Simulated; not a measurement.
# PrInAg2, a composed functional: a self-consistent calculation at fixed positions

Program: an electronic-structure code (development build), plane waves with its own PAW datasets. The cell is a crystal's, with a point defect. It was generated, and needn't be a real material.

## Input

Lengths are in Å, energies in eV and positions fractional. Keys for the starting density, mixing and convergence are left out.

```yaml
crystal:
  lattice:
    - [-0.03567, 3.532042, 3.43429]
    - [3.502675, -0.008948, 3.407568]
    - [3.446078, 3.448723, 0.047649]
  atoms:
    - { symbol: Pr, position: [0.990427, 0.977034, 0.032097] }
    - { symbol: In, position: [0.495311, 0.486955, 0.472895] }
    - { symbol: Ag, position: [0.283329, 0.233504, 0.226599] }
    - { symbol: Ag, position: [0.760299, 0.775292, 0.718914] }
kpoints:
  mp_grid: { grid: [5, 5, 5], shift: [0.0, 0.5, 0.0] }
magnetization:
  spin_polarized: false
scf:
  occupations: { method: fermi_dirac }
  lower_state_search: "off"
hamiltonian:
  pseudopotentials: { kind: paw }
  xc: { exchange: { rpw86: 0.34, slater: 0.66 }, correlation: pbesol }
basis:
  ecutwfc: 420
```

## Result

- Free energy: -27280.8864 eV per cell, -6820.2216 eV per atom (its zero depends on the PAW datasets)
- Energy extrapolated to zero smearing: -27280.6663 eV per cell
- Valence electrons: 64
- k-points at the start of the run: 63
- Spin: not polarised

Electrons near each atom are the smooth valence density's integral over a sphere (radii in Å: Pr 1.40, In 1.40, Ag 1.40). The spheres may overlap, only waves up to 11 Å⁻¹ are summed, and the values aren't ionic charges.

| Atom | Electrons |
|---|---|
| Pr 1 | 10.53 |
| In 2 | 11.55 |
| Ag 3 | 18.18 |
| Ag 4 | 18.20 |

Long-wave Fourier components of the smooth valence density, as its integral over the cell times exp(-iG·r), in electrons:

| h k l | d, Å | Re | Im |
|---|---|---|---|
| 1 0 0 | 4.051 | -3.69 | 0.50 |
| 0 1 0 | 4.009 | 2.30 | 0.25 |
| 1 1 1 | 3.998 | -2.23 | -2.58 |
| 0 0 1 | 3.924 | -2.33 | -3.24 |
| 1 0 1 | 3.493 | -12.6 | -0.22 |
| 0 1 1 | 3.491 | -12.4 | -2.24 |
| 1 1 0 | 3.397 | -12.3 | 6.76 |
| 1 -1 0 | 2.503 | 31.3 | -2.98 |
| 2 1 1 | 2.462 | 30.8 | -0.64 |
| 1 2 1 | 2.442 | 30.3 | 2.29 |
| 1 1 2 | 2.437 | 29.9 | 5.61 |
| 1 0 -1 | 2.427 | 29.6 | -6.21 |
| 0 1 -1 | 2.409 | 29.6 | -3.30 |
| 2 0 1 | 2.128 | 0.88 | -1.72 |

This state isn't known to be the ground state.
